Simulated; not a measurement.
# Ca2CuO6W, r2SCAN: a self-consistent calculation at fixed positions

Program: an electronic-structure code (development build), plane waves with its own PAW datasets. The cell is a known structure type with other elements put in, at an estimated volume. It was generated, and needn't be a real material.

## Input

Lengths are in Å, energies in eV and positions fractional. Keys for the starting density, mixing and convergence are left out.

```yaml
crystal:
  lattice:
    - [0.0, 5.33341, 0.0]
    - [5.33341, 0.0, 0.0]
    - [2.666705, 2.666705, -4.133663]
  atoms:
    - { symbol: Ca, position: [0.75, 0.25, 0.5] }
    - { symbol: Ca, position: [0.25, 0.75, 0.5] }
    - { symbol: Cu, position: [0.0, 0.0, 0.0] }
    - { symbol: O, position: [0.276, 0.276, 0.448] }
    - { symbol: O, position: [0.724, 0.724, 0.552] }
    - { symbol: W, position: [0.5, 0.5, 0.0] }
    - { symbol: O, position: [0.213, 0.289, 0.0] }
    - { symbol: O, position: [0.289, 0.787, 0.0] }
    - { symbol: O, position: [0.787, 0.711, 0.0] }
    - { symbol: O, position: [0.711, 0.213, 0.0] }
kpoints:
  mp_grid: { grid: [4, 4, 4], shift: [0.0, 0.0, 0.0] }
magnetization:
  spin_polarized: false
scf:
  occupations: { method: gaussian, width: 0.0287 }
  lower_state_search: "off"
hamiltonian:
  pseudopotentials: { kind: paw }
  xc: r2scan
basis:
  ecutwfc: 500
```

## Result

- Free energy: -24091.5445 eV per cell, -2409.1545 eV per atom (its zero depends on the PAW datasets)
- Energy extrapolated to zero smearing: -24091.5437 eV per cell
- Valence electrons: 89
- k-points at the start of the run: 14
- Spin: not polarised

Electrons near each atom are the smooth valence density's integral over a sphere (radii in Å: Ca 1.40, Cu 1.40, O 0.95, W 1.40). The spheres may overlap, only waves up to 11 Å⁻¹ are summed, and the values aren't ionic charges.

| Atom | Electrons |
|---|---|
| Ca 1 | 8.30 |
| Ca 2 | 8.30 |
| Cu 3 | 19.33 |
| O 4 | 5.81 |
| O 5 | 5.81 |
| W 6 | 13.95 |
| O 7 | 5.80 |
| O 8 | 5.80 |
| O 9 | 5.80 |
| O 10 | 5.80 |

Long-wave Fourier components of the smooth valence density, as the integral over the cell of the density times exp(-iG·r), in electrons:

| h k l | d, Å | Re | Im |
|---|---|---|---|
| 0 1 0 | 4.482 | 4.75 | 0.00 |
| 0 1 1 | 4.482 | 4.75 | 0.00 |
| 1 0 0 | 4.482 | 4.75 | 0.00 |
| 1 0 1 | 4.482 | 4.75 | 0.00 |
| 0 0 1 | 4.134 | 22.8 | 0.00 |
| 1 1 1 | 3.771 | 20.4 | 0.00 |
| 1 -1 0 | 3.771 | 20.4 | 0.00 |
| 1 1 0 | 2.786 | 21.8 | 0.00 |
| 1 1 2 | 2.786 | 21.8 | 0.00 |
| 1 -1 1 | 2.786 | 21.8 | 0.00 |
| 1 -1 -1 | 2.786 | 21.8 | 0.00 |
| 0 2 1 | 2.667 | 23.6 | 0.00 |
| 2 0 1 | 2.667 | 23.6 | 0.00 |
| 0 1 2 | 2.448 | 11.1 | 0.00 |

This state isn't known to be the ground state.
